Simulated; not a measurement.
# SrC3H9, a composed functional: a self-consistent calculation at fixed positions

Program: an electronic-structure code (development build), plane waves with its own PAW datasets. The system is an isolated atom, molecule or cluster in a periodic box.

## Input

Lengths are in Å, energies in eV and positions fractional. Keys for the starting density, mixing and convergence are left out.

```yaml
crystal:
  lattice:
    - [15.425807, 0.0, 0.0]
    - [0.0, 15.779647, 0.0]
    - [0.0, 0.0, 13.916284]
  atoms:
    - { symbol: Sr, position: [0.48505866, 0.514278723, 0.484262285] }
    - { symbol: C, position: [0.620352514, 0.555017765, 0.598190871] }
    - { symbol: H, position: [0.678529602, 0.565401797, 0.550874373] }
    - { symbol: H, position: [0.60425583, 0.604720437, 0.643423474] }
    - { symbol: H, position: [0.643789938, 0.502231014, 0.643659158] }
    - { symbol: C, position: [0.461787596, 0.355706198, 0.428511039] }
    - { symbol: H, position: [0.499213101, 0.346225203, 0.361775768] }
    - { symbol: H, position: [0.486895249, 0.314261799, 0.484664179] }
    - { symbol: H, position: [0.394291089, 0.346731346, 0.413684139] }
    - { symbol: C, position: [0.380908703, 0.635811346, 0.419025193] }
    - { symbol: H, position: [0.4102109, 0.666839669, 0.356340842] }
    - { symbol: H, position: [0.321470398, 0.609258374, 0.414012679] }
    - { symbol: H, position: [0.387783738, 0.685738201, 0.475313693] }
kpoints:
  mp_grid: { grid: [1, 1, 1], shift: [0.0, 0.0, 0.0] }
magnetization:
  spin_polarized: false
scf:
  occupations: { method: fermi_dirac }
  lower_state_search: "off"
hamiltonian:
  pseudopotentials: { kind: paw }
  xc: { exchange: { rpw86: 0.78, b88: 0.22 }, correlation: pbesol }
total_charge: 1
basis:
  ecutwfc: 420
```

## Result

- Free energy: -4486.8304 eV per cell, -345.1408 eV per atom (its zero depends on the PAW datasets)
- Energy extrapolated to zero smearing: -4486.6900 eV per cell
- Valence electrons: 30
- k-points at the start of the run: 1
- Spin: not polarised

Electrons near each atom are the smooth valence density's integral over a sphere (radii in Å: Sr 1.40, C 1.06, H 0.66). The spheres may overlap, only waves up to 11 Å⁻¹ are summed, and the values aren't ionic charges.

| Atom | Electrons |
|---|---|
| Sr 1 | 7.98 |
| C 2 | 4.27 |
| H 3 | 0.82 |
| H 4 | 0.93 |
| H 5 | 0.85 |
| C 6 | 4.28 |
| H 7 | 0.85 |
| H 8 | 0.86 |
| H 9 | 0.89 |
| C 10 | 4.32 |
| H 11 | 0.85 |
| H 12 | 0.97 |
| H 13 | 0.83 |

Long-wave Fourier components of the smooth valence density, as its integral over the cell times exp(-iG·r), in electrons:

| h k l | d, Å | Re | Im |
|---|---|---|---|
| 0 1 0 | 15.780 | -23.3 | 2.84 |
| 1 0 0 | 15.426 | -24.9 | -2.20 |
| 0 0 1 | 13.916 | -25.8 | -3.12 |
| 1 1 0 | 11.031 | 20.1 | -0.76 |
| 1 -1 0 | 11.031 | 18.6 | 1.03 |
| 0 1 1 | 10.437 | 19.0 | -1.26 |
| 0 1 -1 | 10.437 | 21.4 | -3.15 |
| 1 0 1 | 10.333 | 15.8 | 5.50 |
| 1 0 -1 | 10.333 | 27.5 | -0.85 |
| 1 1 1 | 8.644 | -11.8 | -3.25 |
| 1 1 -1 | 8.644 | -23.5 | 3.37 |
| 1 -1 1 | 8.644 | -13.1 | -0.48 |
| 1 -1 -1 | 8.644 | -19.5 | -1.78 |
| 0 2 0 | 7.890 | 9.18 | -5.47 |

This state isn't known to be the ground state.
